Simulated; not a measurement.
# Lu2Si2Al, a composed functional: a self-consistent calculation at fixed positions

Program: an electronic-structure code (development build), plane waves with its own PAW datasets. The cell is strained, with displaced atoms. It was generated, and needn't be a real material.

## Input

Lengths are in Å, energies in eV and positions fractional. Keys for the starting density, mixing and convergence are left out.

```yaml
crystal:
  lattice:
    - [-0.028956, 0.013893, 4.019463]
    - [4.179512, -2.984475, 1.969447]
    - [4.141163, 2.884432, -2.030355]
  atoms:
    - { symbol: Lu, position: [0.494776, 0.715238, 0.707617] }
    - { symbol: Lu, position: [0.528521, 0.265515, 0.287415] }
    - { symbol: Si, position: [0.799155, 0.693948, 0.294056] }
    - { symbol: Si, position: [0.189891, 0.278293, 0.691857] }
    - { symbol: Al, position: [0.036012, 0.987742, 0.997808] }
kpoints:
  mp_grid: { grid: [5, 4, 4], shift: [0.0, 0.0, 0.0] }
magnetization:
  spin_polarized: false
scf:
  occupations: { method: tetrahedron }
  lower_state_search: "off"
hamiltonian:
  pseudopotentials: { kind: paw }
  xc: { exchange: { rpbe: 0.64, rpw86: 0.36 }, correlation: pbesol }
basis:
  ecutwfc: 420
```

## Result

- Free energy: -31395.8474 eV per cell, -6279.1695 eV per atom (its zero depends on the PAW datasets)
- Valence electrons: 61
- k-points at the start of the run: 42
- Spin: not polarised

Electrons near each atom are the smooth valence density's integral over a sphere (radii in Å: Lu 1.40, Si 1.40, Al 1.40). The spheres may overlap, only waves up to 11 Å⁻¹ are summed, and the values aren't ionic charges.

| Atom | Electrons |
|---|---|
| Lu 1 | 22.93 |
| Lu 2 | 22.94 |
| Si 3 | 3.53 |
| Si 4 | 3.54 |
| Al 5 | 2.16 |

Long-wave Fourier components of the smooth valence density, as its integral over the cell times exp(-iG·r), in electrons:

| h k l | d, Å | Re | Im |
|---|---|---|---|
| 0 1 0 | 4.856 | -6.31 | -0.39 |
| 0 0 1 | 4.750 | -10.4 | -0.21 |
| 0 1 1 | 4.159 | -31.3 | -2.12 |
| 1 0 -1 | 3.639 | 2.91 | -0.72 |
| 1 1 0 | 3.599 | 7.44 | -0.71 |
| 1 0 0 | 3.329 | -34.3 | 2.49 |
| 1 1 -1 | 3.308 | -34.8 | 0.95 |
| 0 1 -1 | 2.941 | 32.4 | 1.47 |
| 1 -1 -1 | 2.631 | 30.4 | -4.59 |
| 1 2 0 | 2.591 | 28.8 | 1.39 |
| 1 0 -2 | 2.587 | 29.2 | -3.07 |
| 1 1 1 | 2.567 | 27.6 | 0.14 |
| 0 2 1 | 2.531 | 16.2 | 2.21 |
| 0 1 2 | 2.486 | 18.1 | 1.64 |

This state isn't known to be the ground state.
